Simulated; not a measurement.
# Ir6Mo2, a composed functional: a self-consistent calculation at fixed positions

Program: an electronic-structure code (development build), plane waves with its own PAW datasets. The cell is strained, with displaced atoms. It was generated, and needn't be a real material.

## Input

Lengths are in Å, energies in eV and positions fractional. Keys for the starting density, mixing and convergence are left out.

```yaml
crystal:
  lattice:
    - [2.886777, 4.828184, -0.092632]
    - [-2.739441, 4.74312, -0.087978]
    - [-0.003719, -0.083332, 4.500032]
  atoms:
    - { symbol: Ir, position: [0.86602, 0.80621, 0.26873] }
    - { symbol: Ir, position: [0.154793, 0.694605, 0.781374] }
    - { symbol: Ir, position: [0.289981, 0.926261, 0.256978] }
    - { symbol: Ir, position: [0.136833, 0.185064, 0.752313] }
    - { symbol: Ir, position: [0.841463, 0.305697, 0.18122] }
    - { symbol: Ir, position: [0.664548, 0.115895, 0.669782] }
    - { symbol: Mo, position: [0.319883, 0.367209, 0.318203] }
    - { symbol: Mo, position: [0.645125, 0.659244, 0.78161] }
kpoints:
  mp_grid: { grid: [4, 4, 4], shift: [0.0, 0.0, 0.0] }
magnetization:
  spin_polarized: false
scf:
  occupations: { method: fermi_dirac }
  lower_state_search: "off"
hamiltonian:
  pseudopotentials: { kind: paw }
  xc: { exchange: r2scan, correlation: pbesol }
basis:
  ecutwfc: 500
```

## Result

- Free energy: -81719.2919 eV per cell, -10214.9115 eV per atom (its zero depends on the PAW datasets)
- Energy extrapolated to zero smearing: -81719.1922 eV per cell
- Valence electrons: 130
- k-points at the start of the run: 36
- Spin: not polarised

Electrons near each atom are the smooth valence density's integral over a sphere (radii in Å: Ir 1.40, Mo 1.40). The spheres may overlap, only waves up to 11 Å⁻¹ are summed, and the values aren't ionic charges.

| Atom | Electrons |
|---|---|
| Ir 1 | 16.37 |
| Ir 2 | 16.26 |
| Ir 3 | 16.39 |
| Ir 4 | 16.36 |
| Ir 5 | 16.39 |
| Ir 6 | 16.44 |
| Mo 7 | 13.01 |
| Mo 8 | 12.71 |

Long-wave Fourier components of the smooth valence density, as its integral over the cell times exp(-iG·r), in electrons:

| h k l | d, Å | Re | Im |
|---|---|---|---|
| 1 0 0 | 4.914 | 11.5 | -2.76 |
| 0 1 0 | 4.785 | 9.98 | -1.59 |
| 1 1 0 | 4.782 | 1.43 | -0.20 |
| 0 0 1 | 4.498 | -2.48 | 0.17 |
| 1 0 -1 | 3.351 | 5.04 | 4.99 |
| 1 1 -1 | 3.339 | 6.63 | -13.2 |
| 0 1 -1 | 3.307 | -4.94 | 5.32 |
| 1 0 1 | 3.285 | 7.43 | -1.96 |
| 0 1 1 | 3.248 | -6.10 | 2.07 |
| 1 1 1 | 3.217 | 1.81 | -12.1 |
| 1 -1 0 | 2.812 | -1.65 | -2.40 |
| 2 1 0 | 2.810 | -3.57 | -0.65 |
| 1 2 0 | 2.738 | -9.32 | -3.31 |
| 2 0 0 | 2.457 | -24.2 | -4.46 |

This state isn't known to be the ground state.
